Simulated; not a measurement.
# NaNi4Sn, a composed functional: a self-consistent calculation at fixed positions

Program: an electronic-structure code (development build), plane waves with its own PAW datasets. The cell is a crystal's, with a point defect. It was generated, and needn't be a real material.

## Input

Lengths are in Å, energies in eV and positions fractional. Keys for the starting density, mixing and convergence are left out.

```yaml
crystal:
  lattice:
    - [-0.018092, 3.412624, 3.417095]
    - [3.397041, -0.002525, 3.401528]
    - [3.404238, 3.404254, -0.009722]
  atoms:
    - { symbol: Na, position: [0.963723, 0.99539, 0.0079] }
    - { symbol: Ni, position: [0.582588, 0.644024, 0.628731] }
    - { symbol: Ni, position: [0.191098, 0.652446, 0.604188] }
    - { symbol: Sn, position: [0.656267, 0.570398, 0.173587] }
    - { symbol: Ni, position: [0.638508, 0.173358, 0.597683] }
    - { symbol: Ni, position: [0.263001, 0.284101, 0.195805] }
kpoints:
  mp_grid: { grid: [5, 5, 5], shift: [0.5, 0.0, 0.5] }
magnetization:
  spin_polarized: false
scf:
  occupations: { method: fermi_dirac }
  lower_state_search: "off"
hamiltonian:
  pseudopotentials: { kind: paw }
  xc:
    exchange: { pbe: { weight: 1.0, kappa: 1.231, mu: 0.1776 } }
    correlation: lyp
basis:
  ecutwfc: 420
```

## Result

- Free energy: -30768.4691 eV per cell, -5128.0782 eV per atom (its zero depends on the PAW datasets)
- Energy extrapolated to zero smearing: -30768.3860 eV per cell
- Valence electrons: 95
- k-points at the start of the run: 63
- Spin: not polarised

Electrons near each atom are the smooth valence density's integral over a sphere (radii in Å: Na 1.40, Ni 1.38, Sn 1.40). The spheres may overlap, only waves up to 11 Å⁻¹ are summed, and the values aren't ionic charges.

| Atom | Electrons |
|---|---|
| Na 1 | 8.72 |
| Ni 2 | 18.56 |
| Ni 3 | 18.55 |
| Sn 4 | 13.34 |
| Ni 5 | 18.53 |
| Ni 6 | 17.57 |

Long-wave Fourier components of the smooth valence density, as its integral over the cell times exp(-iG·r), in electrons:

| h k l | d, Å | Re | Im |
|---|---|---|---|
| 1 0 0 | 3.955 | -17.1 | -0.21 |
| 0 0 1 | 3.942 | -18.0 | 5.46 |
| 0 1 0 | 3.931 | -15.9 | 0.47 |
| 1 1 1 | 3.927 | -19.4 | 9.77 |
| 1 1 0 | 3.414 | 9.97 | 8.15 |
| 1 0 1 | 3.410 | 6.14 | -9.11 |
| 0 1 1 | 3.410 | -8.37 | -7.32 |
| 1 0 -1 | 2.421 | 23.2 | 2.58 |
| 1 -1 0 | 2.415 | 11.2 | 4.22 |
| 2 1 1 | 2.415 | 16.3 | 0.85 |
| 0 1 -1 | 2.410 | 23.8 | -9.03 |
| 1 1 2 | 2.407 | 22.7 | 2.82 |
| 1 2 1 | 2.404 | 11.4 | -0.59 |
| 2 1 0 | 2.064 | 16.9 | 20.6 |

This state isn't known to be the ground state.
